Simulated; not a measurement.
# FeSnCu2S4, a composed functional +U: a self-consistent calculation at fixed positions

Program: an electronic-structure code (development build), plane waves with its own PAW datasets. The cell is strained, with displaced atoms. It was generated, and needn't be a real material. It carries a charge of -2 e.

## Input

Lengths are in Å, energies in eV and positions fractional. Keys for the starting density, mixing and convergence are left out.

```yaml
crystal:
  lattice:
    - [0.005565, 5.600137, -0.023597]
    - [5.646336, 0.005565, 0.042814]
    - [2.783901, 2.826026, -5.485438]
  atoms:
    - { symbol: Fe, position: [0.042032, 0.035365, 0.974937] }
    - { symbol: Sn, position: [0.481142, 0.440584, 0.035799] }
    - { symbol: Cu, position: [0.253286, 0.799718, 0.480609] }
    - { symbol: Cu, position: [0.657559, 0.239753, 0.565595] }
    - { symbol: S, position: [0.36151, 0.361724, 0.75263] }
    - { symbol: S, position: [0.645949, 0.147896, 0.240586] }
    - { symbol: S, position: [0.914369, 0.867395, 0.693807] }
    - { symbol: S, position: [0.073821, 0.642014, 0.279903] }
kpoints:
  mp_grid: { grid: [4, 4, 4], shift: [0.0, 0.0, 0.0] }
magnetization:
  spin_polarized: false
scf:
  occupations: { method: cold, width: 0.0332 }
  lower_state_search: "off"
hamiltonian:
  pseudopotentials: { kind: paw }
  xc: { exchange: rpw86, correlation: pbe }
  hubbard:
    projectors: all-electron-ortho-atomic
    sites: [{ species: Fe, l: d, u_eff: 4.89 }]
total_charge: -2
basis:
  ecutwfc: 420
```

## Result

- Free energy: -27531.6924 eV per cell, -3441.4616 eV per atom (its zero depends on the PAW datasets)
- Energy extrapolated to zero smearing: -27531.6924 eV per cell
- Valence electrons: 94
- k-points at the start of the run: 36
- Spin: not polarised

Electrons near each atom are the smooth valence density's integral over a sphere (radii in Å: Fe 1.40, Sn 1.40, Cu 1.40, S 1.32). The spheres may overlap, only waves up to 11 Å⁻¹ are summed, and the values aren't ionic charges.

| Atom | Electrons |
|---|---|
| Fe 1 | 15.71 |
| Sn 2 | 12.56 |
| Cu 3 | 18.94 |
| Cu 4 | 18.91 |
| S 5 | 6.01 |
| S 6 | 5.69 |
| S 7 | 5.63 |
| S 8 | 5.42 |

Eigenvalues of the Hubbard occupation matrices (for one spin):

- Fe 1 3d: 0.12 0.45 0.95 0.98 0.98

Long-wave Fourier components of the smooth valence density, as the integral over the cell of the density times exp(-iG·r), in electrons:

| h k l | d, Å | Re | Im |
|---|---|---|---|
| 0 0 1 | 5.494 | -10.0 | 4.34 |
| 0 1 0 | 5.053 | 9.64 | -8.02 |
| 1 0 1 | 5.007 | 4.49 | -1.00 |
| 0 1 1 | 4.991 | 5.31 | -5.26 |
| 1 0 0 | 4.973 | -4.84 | -7.35 |
| 1 1 1 | 3.980 | -9.62 | -3.85 |
| 1 -1 0 | 3.972 | -6.65 | -18.4 |
| 1 -1 1 | 3.245 | 47.3 | 17.2 |
| 1 1 0 | 3.231 | 44.6 | 14.4 |
| 1 1 2 | 3.216 | 50.9 | -17.3 |
| 1 -1 -1 | 3.194 | 43.7 | 1.28 |
| 0 1 -1 | 3.095 | -9.37 | -10.6 |
| 1 0 2 | 3.077 | 11.7 | 2.66 |
| 1 0 -1 | 3.054 | 14.1 | -0.84 |

This state isn't known to be the ground state. Spin polarisation was switched off, and a magnetic state may lie much lower.
